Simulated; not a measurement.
# Pd2Cd4Ga2S8F, PBE: a self-consistent calculation at fixed positions

Program: an electronic-structure code (development build), plane waves with its own PAW datasets. The cell is a crystal's, with a point defect. It was generated, and needn't be a real material.

## Input

Lengths are in Å, energies in eV and positions fractional. Keys for the starting density, mixing and convergence are left out.

```yaml
crystal:
  lattice:
    - [8.003771, -0.001506, 0.10859]
    - [-0.001284, 6.789665, 0.197574]
    - [0.08807, 0.187951, 6.693118]
  atoms:
    - { symbol: Pd, position: [0.013276, 0.369427, 0.504219] }
    - { symbol: Pd, position: [0.510837, 0.643118, 0.003925] }
    - { symbol: Cd, position: [0.265184, 0.836848, 0.523305] }
    - { symbol: Cd, position: [0.250726, 0.184611, 0.007161] }
    - { symbol: Cd, position: [0.745083, 0.823437, 0.545555] }
    - { symbol: Cd, position: [0.74525, 0.19654, 0.989311] }
    - { symbol: Ga, position: [0.510218, 0.309188, 0.50771] }
    - { symbol: Ga, position: [0.016872, 0.671495, 0.012018] }
    - { symbol: S, position: [0.247939, 0.223006, 0.42051] }
    - { symbol: S, position: [0.238056, 0.798277, 0.909781] }
    - { symbol: S, position: [0.730108, 0.155679, 0.445453] }
    - { symbol: S, position: [0.756549, 0.8313, 0.894423] }
    - { symbol: S, position: [0.991503, 0.692628, 0.384766] }
    - { symbol: S, position: [0.527981, 0.35321, 0.841414] }
    - { symbol: S, position: [0.510846, 0.649304, 0.357056] }
    - { symbol: S, position: [0.999105, 0.388016, 0.901877] }
    - { symbol: F, position: [0.508999, 0.081629, 0.267392] }
kpoints:
  mp_grid: { grid: [3, 3, 3], shift: [0.0, 0.5, 0.0] }
magnetization:
  spin_polarized: false
scf:
  occupations: { method: fermi_dirac }
  lower_state_search: "off"
hamiltonian:
  pseudopotentials: { kind: paw }
  xc: pbe
basis:
  ecutwfc: 420
```

## Result

- Free energy: -62557.6357 eV per cell, -3679.8609 eV per atom (its zero depends on the PAW datasets)
- Energy extrapolated to zero smearing: -62557.4548 eV per cell
- Valence electrons: 197
- k-points at the start of the run: 14
- Spin: not polarised

Electrons near each atom are the smooth valence density's integral over a sphere (radii in Å: Pd 1.40, Cd 1.40, Ga 1.40, S 1.32, F 0.96). The spheres may overlap, only waves up to 11 Å⁻¹ are summed, and the values aren't ionic charges.

| Atom | Electrons |
|---|---|
| Pd 1 | 17.35 |
| Pd 2 | 17.35 |
| Cd 3 | 18.66 |
| Cd 4 | 18.58 |
| Cd 5 | 19.01 |
| Cd 6 | 18.83 |
| Ga 7 | 12.47 |
| Ga 8 | 12.53 |
| S 9 | 5.46 |
| S 10 | 5.52 |
| S 11 | 5.51 |
| S 12 | 5.42 |
| S 13 | 5.44 |
| S 14 | 5.59 |
| S 15 | 5.34 |
| S 16 | 5.51 |
| F 17 | 6.64 |

Long-wave Fourier components of the smooth valence density, as its integral over the cell times exp(-iG·r), in electrons:

| h k l | d, Å | Re | Im |
|---|---|---|---|
| 1 0 0 | 8.002 | -9.77 | 1.32 |
| 0 1 0 | 6.781 | 1.30 | -3.44 |
| 0 0 1 | 6.683 | -0.94 | 2.75 |
| 1 0 1 | 5.198 | -9.90 | 5.73 |
| 1 -1 0 | 5.177 | -8.49 | -0.59 |
| 1 1 0 | 5.170 | -9.20 | 1.23 |
| 1 0 -1 | 5.063 | 0.68 | -4.94 |
| 0 1 1 | 4.902 | -11.2 | -14.9 |
| 0 1 -1 | 4.630 | -0.86 | -10.3 |
| 1 1 1 | 4.215 | 13.5 | 3.59 |
| 1 -1 -1 | 4.146 | 10.7 | -4.92 |
| 1 -1 1 | 4.042 | 4.03 | 3.07 |
| 2 0 0 | 4.001 | -8.64 | -9.88 |
| 1 1 -1 | 3.974 | 11.0 | -7.60 |

This state isn't known to be the ground state.
